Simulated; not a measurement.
# La4Ge8Si3Li2, r2SCAN: a self-consistent calculation at fixed positions

Program: an electronic-structure code (development build), plane waves with its own PAW datasets. The cell is a crystal's, with a point defect. It was generated, and needn't be a real material.

## Input

Lengths are in Å, energies in eV and positions fractional. Keys for the starting density, mixing and convergence are left out.

```yaml
crystal:
  lattice:
    - [4.077307, 0.002498, 4.302497]
    - [2.051866, -10.359188, -0.018556]
    - [4.07893, -0.01258, -4.304037]
  atoms:
    - { symbol: La, position: [0.106562, 0.650351, 0.056448] }
    - { symbol: La, position: [0.626671, 0.690539, 0.56628] }
    - { symbol: La, position: [0.43966, 0.344289, 0.373594] }
    - { symbol: La, position: [0.933546, 0.355546, 0.929241] }
    - { symbol: Ge, position: [0.242, 0.89731, 0.811398] }
    - { symbol: Ge, position: [0.784356, 0.912904, 0.225923] }
    - { symbol: Ge, position: [0.258858, 0.108913, 0.760355] }
    - { symbol: Ge, position: [0.750056, 0.103463, 0.230472] }
    - { symbol: Ge, position: [0.188416, 0.119553, 0.236427] }
    - { symbol: Ge, position: [0.719576, 0.140123, 0.703545] }
    - { symbol: Ge, position: [0.245679, 0.892615, 0.257935] }
    - { symbol: Ge, position: [0.783694, 0.888629, 0.806213] }
    - { symbol: Si, position: [0.880341, 0.422781, 0.359795] }
    - { symbol: Si, position: [0.044889, 0.564262, 0.611182] }
    - { symbol: Si, position: [0.633484, 0.563547, 0.175766] }
    - { symbol: Li, position: [0.951025, 0.011937, 0.955215] }
    - { symbol: Li, position: [0.530394, 0.02799, 0.469145] }
kpoints:
  mp_grid: { grid: [3, 2, 3], shift: [0.5, 0.5, 0.0] }
magnetization:
  spin_polarized: false
scf:
  occupations: { method: fermi_dirac }
  lower_state_search: "off"
hamiltonian:
  pseudopotentials: { kind: paw }
  xc: r2scan
basis:
  ecutwfc: 500
```

## Result

- Free energy: -61808.5922 eV per cell, -3635.7995 eV per atom (its zero depends on the PAW datasets)
- Energy extrapolated to zero smearing: -61808.5002 eV per cell
- Valence electrons: 174
- k-points at the start of the run: 9
- Spin: not polarised

Electrons near each atom are the smooth valence density's integral over a sphere (radii in Å: La 1.40, Ge 1.40, Si 1.40, Li 1.40). The spheres may overlap, only waves up to 11 Å⁻¹ are summed, and the values aren't ionic charges.

| Atom | Electrons |
|---|---|
| La 1 | 8.26 |
| La 2 | 8.33 |
| La 3 | 8.28 |
| La 4 | 8.30 |
| Ge 5 | 13.19 |
| Ge 6 | 13.57 |
| Ge 7 | 13.03 |
| Ge 8 | 13.53 |
| Ge 9 | 13.07 |
| Ge 10 | 12.99 |
| Ge 11 | 13.02 |
| Ge 12 | 13.16 |
| Si 13 | 3.72 |
| Si 14 | 3.42 |
| Si 15 | 3.66 |
| Li 16 | 4.55 |
| Li 17 | 3.65 |

Long-wave Fourier components of the smooth valence density, as its integral over the cell times exp(-iG·r), in electrons:

| h k l | d, Å | Re | Im |
|---|---|---|---|
| 0 1 0 | 10.357 | 57.3 | -2.33 |
| 1 0 0 | 5.860 | 11.5 | 6.01 |
| 0 0 1 | 5.858 | 9.01 | -6.62 |
| 0 1 1 | 5.450 | 5.09 | 6.30 |
| 1 1 0 | 5.439 | 3.43 | 0.98 |
| 0 2 0 | 5.178 | 15.2 | -2.33 |
| 1 -1 0 | 4.818 | 0.38 | -3.79 |
| 0 1 -1 | 4.808 | 10.0 | 5.23 |
| 1 0 -1 | 4.303 | 23.4 | -3.96 |
| 0 2 1 | 4.195 | 7.48 | 0.94 |
| 1 2 0 | 4.184 | 6.44 | 3.75 |
| 1 1 1 | 4.003 | 10.1 | -8.49 |
| 1 0 1 | 3.999 | 18.7 | -6.02 |
| 1 -1 -1 | 3.979 | -8.11 | 7.95 |

This state isn't known to be the ground state.
